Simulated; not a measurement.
# Ag2F8Re2, a composed functional: a self-consistent calculation at fixed positions

Program: an electronic-structure code (development build), plane waves with its own PAW datasets. The cell is a known structure type with other elements put in, then strained and with its atoms displaced. It was generated, and needn't be a real material.

## Input

Lengths are in Å, energies in eV and positions fractional. Keys for the starting density, mixing and convergence are left out.

```yaml
crystal:
  lattice:
    - [-0.001849, 5.76474, -0.002229]
    - [5.771466, -0.001849, -0.155654]
    - [3.030176, 2.883527, -5.515891]
  atoms:
    - { symbol: Ag, position: [0.268919, 0.259885, 0.512215] }
    - { symbol: Ag, position: [0.749704, 0.788353, 0.49551] }
    - { symbol: F, position: [0.538137, 0.058527, 0.250669] }
    - { symbol: F, position: [0.067402, 0.21037, 0.228971] }
    - { symbol: F, position: [0.225722, 0.715214, 0.21357] }
    - { symbol: F, position: [0.713244, 0.534014, 0.253215] }
    - { symbol: F, position: [0.979854, 0.776923, 0.756235] }
    - { symbol: F, position: [0.443522, 0.984354, 0.731573] }
    - { symbol: F, position: [0.291491, 0.447604, 0.762893] }
    - { symbol: F, position: [0.758897, 0.273972, 0.754305] }
    - { symbol: Re, position: [0.516174, 0.004284, 0.963601] }
    - { symbol: Re, position: [0.992619, 0.515416, 0.017057] }
kpoints:
  mp_grid: { grid: [4, 4, 4], shift: [0.0, 0.0, 0.5] }
magnetization:
  spin_polarized: false
scf:
  occupations: { method: fermi_dirac }
  lower_state_search: "off"
hamiltonian:
  pseudopotentials: { kind: paw }
  xc: { exchange: r2scan, correlation: pbe }
basis:
  ecutwfc: 500
```

## Result

- Free energy: -43432.8603 eV per cell, -3619.4050 eV per atom (its zero depends on the PAW datasets)
- Energy extrapolated to zero smearing: -43432.7630 eV per cell
- Valence electrons: 124
- k-points at the start of the run: 32
- Spin: not polarised

Electrons near each atom are the smooth valence density's integral over a sphere (radii in Å: Ag 1.40, F 0.96, Re 1.40). The spheres may overlap, only waves up to 11 Å⁻¹ are summed, and the values aren't ionic charges.

| Atom | Electrons |
|---|---|
| Ag 1 | 17.82 |
| Ag 2 | 17.76 |
| F 3 | 6.70 |
| F 4 | 6.78 |
| F 5 | 6.78 |
| F 6 | 6.83 |
| F 7 | 6.83 |
| F 8 | 6.82 |
| F 9 | 6.73 |
| F 10 | 6.95 |
| Re 11 | 14.71 |
| Re 12 | 14.37 |

Long-wave Fourier components of the smooth valence density, as its integral over the cell times exp(-iG·r), in electrons:

| h k l | d, Å | Re | Im |
|---|---|---|---|
| 0 0 1 | 5.431 | -6.67 | 2.31 |
| 0 1 1 | 5.210 | -2.06 | 5.70 |
| 1 0 1 | 5.094 | 5.93 | -4.32 |
| 1 0 0 | 5.090 | -3.94 | -0.72 |
| 0 1 0 | 4.983 | 3.35 | -1.98 |
| 1 -1 0 | 4.078 | -3.40 | -1.85 |
| 1 1 1 | 4.075 | -4.11 | -4.78 |
| 1 1 2 | 3.321 | -44.8 | 3.82 |
| 1 -1 -1 | 3.321 | -45.4 | -0.67 |
| 1 -1 1 | 3.204 | -41.7 | -3.28 |
| 1 1 0 | 3.201 | -43.4 | 8.95 |
| 0 1 2 | 3.143 | 0.01 | 6.68 |
| 1 0 2 | 3.067 | -5.05 | -2.84 |
| 1 0 -1 | 3.065 | 1.89 | 2.41 |

This state isn't known to be the ground state.
